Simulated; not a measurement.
# BYbRh3, r2SCAN: a self-consistent calculation at fixed positions

Program: an electronic-structure code (development build), plane waves with its own PAW datasets. The cell matches entry 1511320 of the Crystallography Open Database, at 0.976 times its volume per atom.

## Input

Lengths are in Å, energies in eV and positions fractional. Keys for the starting density, mixing and convergence are left out.

```yaml
crystal:
  lattice:
    - [4.106301, 0.0, 0.0]
    - [0.0, 4.106301, 0.0]
    - [0.0, 0.0, 4.106301]
  atoms:
    - { symbol: B, position: [0.5, 0.5, 0.5] }
    - { symbol: Yb, position: [0.0, 0.0, 0.0] }
    - { symbol: Rh, position: [0.0, 0.5, 0.5] }
    - { symbol: Rh, position: [0.5, 0.0, 0.5] }
    - { symbol: Rh, position: [0.5, 0.5, 0.0] }
kpoints:
  mp_grid: { grid: [5, 5, 5], shift: [0.5, 0.5, 0.5] }
magnetization:
  spin_polarized: false
scf:
  occupations: { method: fermi_dirac }
  lower_state_search: standard
hamiltonian:
  pseudopotentials: { kind: paw }
  xc: r2scan
basis:
  ecutwfc: 500
```

## Result

- Free energy: -33211.5233 eV per cell, -6642.3047 eV per atom (its zero depends on the PAW datasets)
- Energy extrapolated to zero smearing: -33211.3697 eV per cell
- Valence electrons: 78
- k-points at the start of the run: 10
- Spin: not polarised

Electrons near each atom are the smooth valence density's integral over a sphere (radii in Å: B 1.15, Yb 1.40, Rh 1.40). The spheres may overlap, only waves up to 11 Å⁻¹ are summed, and the values aren't ionic charges.

| Atom | Electrons |
|---|---|
| B 1 | 3.63 |
| Yb 2 | 22.20 |
| Rh 3 | 16.60 |
| Rh 4 | 16.60 |
| Rh 5 | 16.60 |

Long-wave Fourier components of the smooth valence density, as its integral over the cell times exp(-iG·r), in electrons:

| h k l | d, Å | Re | Im |
|---|---|---|---|
| 0 0 1 | 4.106 | 4.04 | 0.00 |
| 0 1 0 | 4.106 | 4.04 | 0.00 |
| 1 0 0 | 4.106 | 4.04 | 0.00 |
| 0 1 1 | 2.904 | 6.92 | 0.00 |
| 0 1 -1 | 2.904 | 6.92 | 0.00 |
| 1 0 1 | 2.904 | 6.92 | 0.00 |
| 1 0 -1 | 2.904 | 6.92 | 0.00 |
| 1 1 0 | 2.904 | 6.92 | 0.00 |
| 1 -1 0 | 2.904 | 6.92 | 0.00 |
| 1 1 1 | 2.371 | 38.3 | 0.00 |
| 1 1 -1 | 2.371 | 38.3 | 0.00 |
| 1 -1 1 | 2.371 | 38.3 | 0.00 |
| 1 -1 -1 | 2.371 | 38.3 | 0.00 |
| 0 0 2 | 2.053 | 33.5 | 0.00 |

This state isn't known to be the ground state.
